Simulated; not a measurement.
# Sn2Au2Mg2, PBE: a self-consistent calculation at fixed positions

Program: an electronic-structure code (development build), plane waves with its own PAW datasets. The cell is strained, with displaced atoms. It was generated, and needn't be a real material.

## Input

Lengths are in Å, energies in eV and positions fractional. Keys for the starting density, mixing and convergence are left out.

```yaml
crystal:
  lattice:
    - [-3.24472, 6.422707, 3.18553]
    - [3.177323, -0.018795, 3.155723]
    - [3.176313, 3.186043, -0.017784]
  atoms:
    - { symbol: Sn, position: [0.006849, 0.990294, 0.015319] }
    - { symbol: Sn, position: [0.505345, 0.468485, 0.990851] }
    - { symbol: Au, position: [0.127789, 0.380383, 0.241499] }
    - { symbol: Au, position: [0.622994, 0.837721, 0.304247] }
    - { symbol: Mg, position: [0.262417, 0.773786, 0.418858] }
    - { symbol: Mg, position: [0.765172, 0.275032, 0.487821] }
kpoints:
  mp_grid: { grid: [3, 5, 5], shift: [0.0, 0.0, 0.5] }
magnetization:
  spin_polarized: false
scf:
  occupations: { method: methfessel_paxton, width: 0.1616 }
  lower_state_search: "off"
hamiltonian:
  pseudopotentials: { kind: paw }
  xc: pbe
basis:
  ecutwfc: 420
```

## Result

- Free energy: -42196.7263 eV per cell, -7032.7877 eV per atom (its zero depends on the PAW datasets)
- Energy extrapolated to zero smearing: -42196.7269 eV per cell
- Valence electrons: 86
- k-points at the start of the run: 38
- Spin: not polarised

Electrons near each atom are the smooth valence density's integral over a sphere (radii in Å: Sn 1.40, Au 1.40, Mg 1.40). The spheres may overlap, only waves up to 11 Å⁻¹ are summed, and the values aren't ionic charges.

| Atom | Electrons |
|---|---|
| Sn 1 | 12.34 |
| Sn 2 | 12.38 |
| Au 3 | 18.08 |
| Au 4 | 18.07 |
| Mg 5 | 9.06 |
| Mg 6 | 9.03 |

Long-wave Fourier components of the smooth valence density, as its integral over the cell times exp(-iG·r), in electrons:

| h k l | d, Å | Re | Im |
|---|---|---|---|
| 1 0 0 | 7.416 | -0.23 | -0.50 |
| 1 0 1 | 3.852 | -0.48 | -6.38 |
| 0 1 1 | 3.828 | 2.40 | -3.51 |
| 0 1 0 | 3.825 | -2.80 | 1.06 |
| 2 0 0 | 3.708 | 3.75 | -26.2 |
| 1 -1 0 | 3.685 | 6.16 | 22.7 |
| 0 0 1 | 3.683 | 0.71 | -31.3 |
| 1 1 1 | 3.656 | 5.02 | 27.7 |
| 2 0 1 | 3.203 | 6.98 | 3.69 |
| 1 -1 -1 | 3.193 | 6.06 | -6.72 |
| 1 1 0 | 3.172 | 6.86 | -4.29 |
| 2 -1 0 | 2.945 | -1.49 | 2.81 |
| 1 0 -1 | 2.931 | 6.63 | -2.82 |
| 2 1 1 | 2.914 | -3.75 | -1.81 |

This state isn't known to be the ground state.
